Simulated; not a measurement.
# BaIrO3, PBE with spin-orbit coupling: a self-consistent calculation at fixed positions

Program: an electronic-structure code (development build), plane waves with its own PAW datasets. The cell is strained, with displaced atoms. It was generated, and needn't be a real material.

## Input

Lengths are in Å, energies in eV and positions fractional. Keys for the starting density, mixing and convergence are left out.

```yaml
crystal:
  lattice:
    - [3.929839, -0.017327, 0.039717]
    - [-0.017327, 4.020093, 0.061279]
    - [0.039717, 0.061279, 4.05176]
  atoms:
    - { symbol: Ba, position: [0.515474, 0.525133, 0.522788] }
    - { symbol: Ir, position: [0.970351, 0.967331, 0.028723] }
    - { symbol: O, position: [0.024432, 0.515416, 0.994022] }
    - { symbol: O, position: [0.486363, 0.0091, 0.973617] }
    - { symbol: O, position: [0.991144, 0.973406, 0.525882] }
kpoints:
  mp_grid: { grid: [5, 5, 5], shift: [0.0, 0.0, 0.0] }
magnetization:
  noncollinear: true
  spin_orbit: true
scf:
  occupations: { method: fermi_dirac }
hamiltonian:
  pseudopotentials: { kind: paw_fr }
  xc: pbe
basis:
  ecutwfc: 420
```

## Result

- Free energy: -19623.3844 eV per cell, -3924.6769 eV per atom (its zero depends on the PAW datasets)
- Energy extrapolated to zero smearing: -19623.3356 eV per cell
- Valence electrons: 45
- k-points at the start of the run: 63
- Spin: spinor wavefunctions, with every site's spin moment under 0.01 μB

Electrons near each atom are the smooth valence density's integral over a sphere (radii in Å: Ba 1.40, Ir 1.40, O 0.95). The spheres may overlap, only waves up to 11 Å⁻¹ are summed, and the values aren't ionic charges.

| Atom | Electrons |
|---|---|
| Ba 1 | 7.47 |
| Ir 2 | 16.58 |
| O 3 | 5.77 |
| O 4 | 5.75 |
| O 5 | 5.73 |

Long-wave Fourier components of the smooth valence density, as the integral over the cell of the density times exp(-iG·r), in electrons:

| h k l | d, Å | Re | Im |
|---|---|---|---|
| 0 0 1 | 4.050 | 11.8 | 0.45 |
| 0 1 0 | 4.019 | 11.8 | 4.38 |
| 1 0 0 | 3.929 | 11.7 | 1.80 |
| 0 1 1 | 2.897 | 8.11 | -0.02 |
| 1 0 1 | 2.849 | 8.11 | -1.82 |
| 1 -1 0 | 2.822 | 7.98 | -0.83 |
| 0 1 -1 | 2.810 | 7.31 | 1.65 |
| 1 1 0 | 2.797 | 7.02 | 4.63 |
| 1 0 -1 | 2.792 | 7.18 | 2.03 |
| 1 1 1 | 2.340 | -5.33 | 2.14 |
| 1 -1 -1 | 2.323 | -5.43 | 1.10 |
| 1 -1 1 | 2.308 | -5.18 | -1.38 |
| 1 1 -1 | 2.264 | -5.92 | 4.20 |
| 0 0 2 | 2.025 | 15.2 | -2.11 |

This state isn't known to be the ground state.
